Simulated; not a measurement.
# Li4Br4, RPBE: a self-consistent calculation at fixed positions

Program: an electronic-structure code (development build), plane waves with its own PAW datasets. The cell is a known structure type with other elements put in, at an estimated volume, with no exact symmetry. It was generated, and needn't be a real material.

## Input

Lengths are in Å, energies in eV and positions fractional. Keys for the starting density, mixing and convergence are left out.

```yaml
crystal:
  lattice:
    - [3.76299828, -0.03599206, -0.0055623]
    - [-0.06171682, 6.46777983, -0.03732843]
    - [-0.06570877, -0.03609998, 6.37400036]
  atoms:
    - { symbol: Li, position: [0.117581, 0.502598, 0.461184] }
    - { symbol: Li, position: [0.625242, 0.004784, 0.459582] }
    - { symbol: Li, position: [0.128891, 0.50136, 0.954816] }
    - { symbol: Li, position: [0.641652, 0.99997, 0.961647] }
    - { symbol: Br, position: [0.127537, 0.160899, 0.70674] }
    - { symbol: Br, position: [0.631996, 0.666239, 0.709821] }
    - { symbol: Br, position: [0.132952, 0.833718, 0.211564] }
    - { symbol: Br, position: [0.62817, 0.32835, 0.215206] }
kpoints:
  mp_grid: { grid: [5, 3, 3], shift: [0.0, 0.0, 0.0] }
magnetization:
  spin_polarized: false
scf:
  occupations: { method: fermi_dirac, width: 0.0237 }
  lower_state_search: "off"
hamiltonian:
  pseudopotentials: { kind: paw }
  xc: rpbe
basis:
  ecutwfc: 420
```

## Result

- Free energy: -11991.4299 eV per cell, -1498.9287 eV per atom (its zero depends on the PAW datasets)
- Energy extrapolated to zero smearing: -11991.4299 eV per cell
- Valence electrons: 40
- k-points at the start of the run: 23
- Spin: not polarised

Electrons near each atom are the smooth valence density's integral over a sphere (radii in Å: Li 1.40, Br 1.40). The spheres may overlap, only waves up to 11 Å⁻¹ are summed, and the values aren't ionic charges.

| Atom | Electrons |
|---|---|
| Li 1 | 2.64 |
| Li 2 | 2.67 |
| Li 3 | 2.61 |
| Li 4 | 2.64 |
| Br 5 | 6.18 |
| Br 6 | 6.18 |
| Br 7 | 6.18 |
| Br 8 | 6.18 |

Long-wave Fourier components of the smooth valence density, as its integral over the cell times exp(-iG·r), in electrons:

| h k l | d, Å | Re | Im |
|---|---|---|---|
| 0 1 0 | 6.467 | 0.35 | -0.01 |
| 0 0 1 | 6.374 | -0.39 | -0.03 |
| 0 1 -1 | 4.566 | 0.25 | 0.31 |
| 0 1 1 | 4.513 | -0.18 | 0.07 |
| 1 0 0 | 3.762 | 0.19 | 0.18 |
| 1 -1 0 | 3.279 | -0.81 | 0.40 |
| 1 0 -1 | 3.257 | 0.07 | -0.21 |
| 0 2 0 | 3.233 | 1.01 | -0.44 |
| 1 1 0 | 3.225 | -0.52 | 0.75 |
| 1 0 1 | 3.223 | -0.06 | 0.23 |
| 0 0 2 | 3.187 | -4.90 | -2.45 |
| 1 -1 -1 | 2.921 | 4.83 | -8.13 |
| 1 -1 1 | 2.911 | -7.76 | 5.60 |
| 0 2 -1 | 2.897 | -9.08 | 2.04 |

This state isn't known to be the ground state.
